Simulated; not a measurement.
# Bi2S2FeSe, PBE: a self-consistent calculation at fixed positions

Program: an electronic-structure code (development build), plane waves with its own PAW datasets. The cell is a crystal's, with a point defect. It was generated, and needn't be a real material.

## Input

Lengths are in Å, energies in eV and positions fractional. Keys for the starting density, mixing and convergence are left out.

```yaml
crystal:
  lattice:
    - [4.031882, -0.024679, -0.005202]
    - [-2.037314, 3.483054, 0.009313]
    - [-2.035144, 1.187239, 9.35922]
  atoms:
    - { symbol: Bi, position: [0.416497, 0.636203, 0.215401] }
    - { symbol: Bi, position: [0.645585, 0.455504, 0.795039] }
    - { symbol: S, position: [0.234676, 0.823489, 0.613304] }
    - { symbol: S, position: [0.735226, 0.103801, 0.351517] }
    - { symbol: Fe, position: [0.009787, 0.115308, 0.020666] }
    - { symbol: Se, position: [0.632858, 0.71074, 0.510106] }
kpoints:
  mp_grid: { grid: [5, 5, 2], shift: [0.5, 0.0, 0.0] }
magnetization:
  spin_polarized: false
scf:
  occupations: { method: fermi_dirac }
  lower_state_search: "off"
hamiltonian:
  pseudopotentials: { kind: paw }
  xc: pbe
basis:
  ecutwfc: 420
```

## Result

- Free energy: -36538.2922 eV per cell, -6089.7154 eV per atom (its zero depends on the PAW datasets)
- Energy extrapolated to zero smearing: -36538.1623 eV per cell
- Valence electrons: 74
- k-points at the start of the run: 26
- Spin: not polarised

Electrons near each atom are the smooth valence density's integral over a sphere (radii in Å: Bi 1.40, S 1.32, Fe 1.40, Se 1.40). The spheres may overlap, only waves up to 11 Å⁻¹ are summed, and the values aren't ionic charges.

| Atom | Electrons |
|---|---|
| Bi 1 | 13.08 |
| Bi 2 | 12.77 |
| S 3 | 5.50 |
| S 4 | 6.14 |
| Fe 5 | 15.15 |
| Se 6 | 15.85 |

Long-wave Fourier components of the smooth valence density, as its integral over the cell times exp(-iG·r), in electrons:

| h k l | d, Å | Re | Im |
|---|---|---|---|
| 0 0 1 | 9.354 | -0.48 | -2.05 |
| 0 0 2 | 4.677 | 6.43 | -4.09 |
| 1 -1 -1 | 3.480 | -16.5 | 0.65 |
| 0 1 0 | 3.443 | -4.25 | 8.44 |
| 1 0 0 | 3.442 | -8.85 | 10.5 |
| 1 -1 0 | 3.397 | 20.0 | 14.1 |
| 0 1 1 | 3.372 | 9.50 | -24.3 |
| 1 0 -1 | 3.367 | 23.7 | -8.42 |
| 1 -1 -2 | 3.141 | 8.29 | 12.5 |
| 0 0 3 | 3.118 | -7.12 | 0.19 |
| 1 0 1 | 3.108 | 9.22 | -6.91 |
| 0 1 -1 | 3.106 | 2.24 | -13.9 |
| 1 -1 1 | 2.967 | 20.5 | 2.12 |
| 0 1 2 | 2.957 | 22.8 | -2.48 |

This state isn't known to be the ground state.
